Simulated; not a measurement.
# Cl2Te4Au2, a composed functional: a self-consistent calculation at fixed positions

Program: an electronic-structure code (development build), plane waves with its own PAW datasets. The cell is a crystal's, with a point defect. It was generated, and needn't be a real material.

## Input

Lengths are in Å, energies in eV and positions fractional. Keys for the starting density, mixing and convergence are left out.

```yaml
crystal:
  lattice:
    - [4.051416, 0.026039, -0.001812]
    - [1.987274, -5.849707, 0.018992]
    - [0.003955, 0.02942, -8.738135]
  atoms:
    - { symbol: Cl, position: [0.615742, 0.818152, 0.953121] }
    - { symbol: Te, position: [0.507821, 0.206723, 0.44216] }
    - { symbol: Te, position: [0.269685, 0.222506, 0.025948] }
    - { symbol: Te, position: [0.599773, 0.806556, 0.567421] }
    - { symbol: Au, position: [0.054757, 0.880052, 0.740678] }
    - { symbol: Au, position: [0.892868, 0.162555, 0.252775] }
    - { symbol: Cl, position: [0.815266, 0.319638, 0.736807] }
    - { symbol: Te, position: [0.125196, 0.680004, 0.261208] }
kpoints:
  mp_grid: { grid: [5, 3, 2], shift: [0.0, 0.5, 0.5] }
magnetization:
  spin_polarized: false
scf:
  occupations: { method: fermi_dirac }
  lower_state_search: "off"
hamiltonian:
  pseudopotentials: { kind: paw }
  xc: { exchange: { rpbe: 0.25, pbe: 0.75 }, correlation: lda }
basis:
  ecutwfc: 420
```

## Result

- Free energy: -56851.7398 eV per cell, -7106.4675 eV per atom (its zero depends on the PAW datasets)
- Energy extrapolated to zero smearing: -56851.6527 eV per cell
- Valence electrons: 116
- k-points at the start of the run: 15
- Spin: not polarised

Electrons near each atom are the smooth valence density's integral over a sphere (radii in Å: Cl 1.28, Te 1.40, Au 1.40). The spheres may overlap, only waves up to 11 Å⁻¹ are summed, and the values aren't ionic charges.

| Atom | Electrons |
|---|---|
| Cl 1 | 6.23 |
| Te 2 | 14.46 |
| Te 3 | 14.02 |
| Te 4 | 14.25 |
| Au 5 | 17.94 |
| Au 6 | 18.22 |
| Cl 7 | 6.22 |
| Te 8 | 14.02 |

Long-wave Fourier components of the smooth valence density, as its integral over the cell times exp(-iG·r), in electrons:

| h k l | d, Å | Re | Im |
|---|---|---|---|
| 0 0 1 | 8.738 | -9.49 | -8.07 |
| 0 1 0 | 5.862 | 25.4 | -4.18 |
| 0 1 -1 | 4.883 | 17.0 | -15.0 |
| 0 1 1 | 4.853 | -23.3 | -0.68 |
| 0 0 2 | 4.369 | -14.3 | -2.51 |
| 1 0 0 | 3.845 | 8.76 | -0.65 |
| 1 1 0 | 3.814 | 5.68 | 10.2 |
| 1 0 1 | 3.523 | 8.19 | -17.5 |
| 1 0 -1 | 3.515 | 15.2 | -9.30 |
| 0 1 -2 | 3.514 | -10.7 | -9.34 |
| 1 1 -1 | 3.497 | -15.0 | -3.80 |
| 1 1 1 | 3.494 | 4.56 | -10.3 |
| 0 1 2 | 3.492 | 5.75 | -12.9 |
| 0 2 0 | 2.931 | -38.4 | -2.50 |

This state isn't known to be the ground state.
